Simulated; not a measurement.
# Sr2F2H2P2Sc, PBE: a self-consistent calculation at fixed positions

Program: an electronic-structure code (development build), plane waves with its own PAW datasets. The cell is a crystal's, with a point defect. It was generated, and needn't be a real material.

## Input

Lengths are in Å, energies in eV and positions fractional. Keys for the starting density, mixing and convergence are left out.

```yaml
crystal:
  lattice:
    - [4.079505, -0.036959, -0.100673]
    - [-0.036959, 4.304615, 0.044529]
    - [-0.225027, 0.099533, 9.025275]
  atoms:
    - { symbol: Sr, position: [0.256224, 0.26238, 0.340602] }
    - { symbol: Sr, position: [0.788375, 0.771238, 0.650537] }
    - { symbol: F, position: [0.263682, 0.71856, 0.513982] }
    - { symbol: F, position: [0.755713, 0.206108, 0.493091] }
    - { symbol: H, position: [0.290728, 0.740631, 0.018967] }
    - { symbol: H, position: [0.738477, 0.284609, 0.005888] }
    - { symbol: P, position: [0.761474, 0.753227, 0.18918] }
    - { symbol: P, position: [0.243016, 0.209626, 0.840541] }
    - { symbol: Sc, position: [0.575381, 0.002298, 0.960419] }
kpoints:
  mp_grid: { grid: [5, 4, 2], shift: [0.5, 0.5, 0.5] }
magnetization:
  spin_polarized: false
scf:
  occupations: { method: fermi_dirac }
  lower_state_search: "off"
hamiltonian:
  pseudopotentials: { kind: paw }
  xc: pbe
basis:
  ecutwfc: 420
```

## Result

- Free energy: -12385.2199 eV per cell, -1376.1355 eV per atom (its zero depends on the PAW datasets)
- Energy extrapolated to zero smearing: -12385.1412 eV per cell
- Valence electrons: 57
- k-points at the start of the run: 20
- Spin: not polarised

Electrons near each atom are the smooth valence density's integral over a sphere (radii in Å: Sr 1.40, F 0.96, H 0.66, P 1.39, Sc 1.40). The spheres may overlap, only waves up to 11 Å⁻¹ are summed, and the values aren't ionic charges.

| Atom | Electrons |
|---|---|
| Sr 1 | 8.01 |
| Sr 2 | 8.08 |
| F 3 | 6.72 |
| F 4 | 6.72 |
| H 5 | 0.59 |
| H 6 | 0.76 |
| P 7 | 4.26 |
| P 8 | 4.99 |
| Sc 9 | 10.83 |

Long-wave Fourier components of the smooth valence density, as its integral over the cell times exp(-iG·r), in electrons:

| h k l | d, Å | Re | Im |
|---|---|---|---|
| 0 0 1 | 9.015 | -7.70 | 2.00 |
| 0 0 2 | 4.508 | 13.1 | 3.59 |
| 0 1 0 | 4.303 | 9.64 | -0.07 |
| 1 0 0 | 4.075 | -6.08 | 3.44 |
| 0 1 1 | 3.915 | 1.44 | 2.41 |
| 0 1 -1 | 3.853 | 12.5 | -4.29 |
| 1 0 -1 | 3.784 | -2.40 | 3.17 |
| 1 0 1 | 3.647 | -11.5 | 2.16 |
| 0 1 2 | 3.145 | 19.7 | 2.85 |
| 1 0 -2 | 3.100 | -15.2 | 6.82 |
| 0 1 -2 | 3.081 | -7.84 | -3.06 |
| 0 0 3 | 3.005 | 1.04 | 6.52 |
| 1 -1 0 | 2.984 | -5.20 | 5.18 |
| 1 0 2 | 2.951 | 2.54 | -1.15 |

This state isn't known to be the ground state.
